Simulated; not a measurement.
# Cr2Sr2In2, PBE0: a self-consistent calculation at fixed positions

Program: an electronic-structure code (development build), plane waves with its own PAW datasets. The cell is a known structure type with other elements put in, at an estimated volume. It was generated, and needn't be a real material.

## Input

Lengths are in Å, energies in eV and positions fractional. Keys for the starting density, mixing and convergence are left out.

```yaml
crystal:
  lattice:
    - [4.610464, 0.0, 0.0]
    - [0.0, 4.610464, 0.0]
    - [0.0, 0.0, 7.879702]
  atoms:
    - { symbol: Cr, position: [0.0, 0.0, 0.0], spin: 3.0 }
    - { symbol: Cr, position: [0.5, 0.5, 0.0], spin: -3.0 }
    - { symbol: Sr, position: [0.5, 0.0, 0.6665], spin: 0.0 }
    - { symbol: Sr, position: [0.0, 0.5, 0.3335], spin: 0.0 }
    - { symbol: In, position: [0.5, 0.0, 0.2056], spin: 0.0 }
    - { symbol: In, position: [0.0, 0.5, 0.7944], spin: 0.0 }
kpoints:
  mp_grid: { grid: [4, 4, 3], shift: [0, 0, 0] }
magnetization:
  spin_polarized: true
scf:
  occupations: { method: fermi_dirac }
hamiltonian:
  pseudopotentials: { kind: paw }
  xc: pbe0
basis:
  ecutwfc: 420
```

## Result

- Free energy: -25049.5385 eV per cell, -4174.9231 eV per atom (its zero depends on the PAW datasets)
- Energy extrapolated to zero smearing: -25049.5163 eV per cell
- Valence electrons: 74
- k-points at the start of the run: 12
- Spin: collinear
- Total spin moment of the cell: about 0.0 μB

Electrons near each atom are the smooth valence density's integral over a sphere (radii in Å: Cr 1.40, Sr 1.40, In 1.40). The spheres may overlap, only waves up to 11 Å⁻¹ are summed, and the values aren't ionic charges. The spin moments are the program's own, from other spheres that don't overlap.

| Atom | Electrons | Spin moment, μB |
|---|---|---|
| Cr 1 | 13.03 | 4.00 |
| Cr 2 | 13.03 | -4.00 |
| Sr 3 | 8.01 | 0.00 |
| Sr 4 | 8.01 | 0.00 |
| In 5 | 11.58 | 0.00 |
| In 6 | 11.58 | 0.00 |

Long-wave Fourier components of the smooth valence density, as its integral over the cell times exp(-iG·r), in electrons:

| h k l | d, Å | Re | Im |
|---|---|---|---|
| 0 0 1 | 7.880 | 24.1 | 0.00 |
| 0 1 1 | 3.979 | 0.00 | -7.45 |
| 0 1 -1 | 3.979 | 0.00 | 7.45 |
| 1 0 1 | 3.979 | 0.00 | 7.45 |
| 1 0 -1 | 3.979 | 0.00 | -7.45 |
| 0 0 2 | 3.940 | -0.18 | 0.00 |
| 1 1 0 | 3.260 | -6.42 | 0.00 |
| 1 -1 0 | 3.260 | -6.42 | 0.00 |
| 1 1 1 | 3.012 | 19.3 | 0.00 |
| 1 1 -1 | 3.012 | 19.3 | 0.00 |
| 1 -1 1 | 3.012 | 19.3 | 0.00 |
| 1 -1 -1 | 3.012 | 19.3 | 0.00 |
| 0 1 2 | 2.995 | 0.00 | -15.8 |
| 0 1 -2 | 2.995 | 0.00 | 15.8 |

This state isn't known to be the ground state.
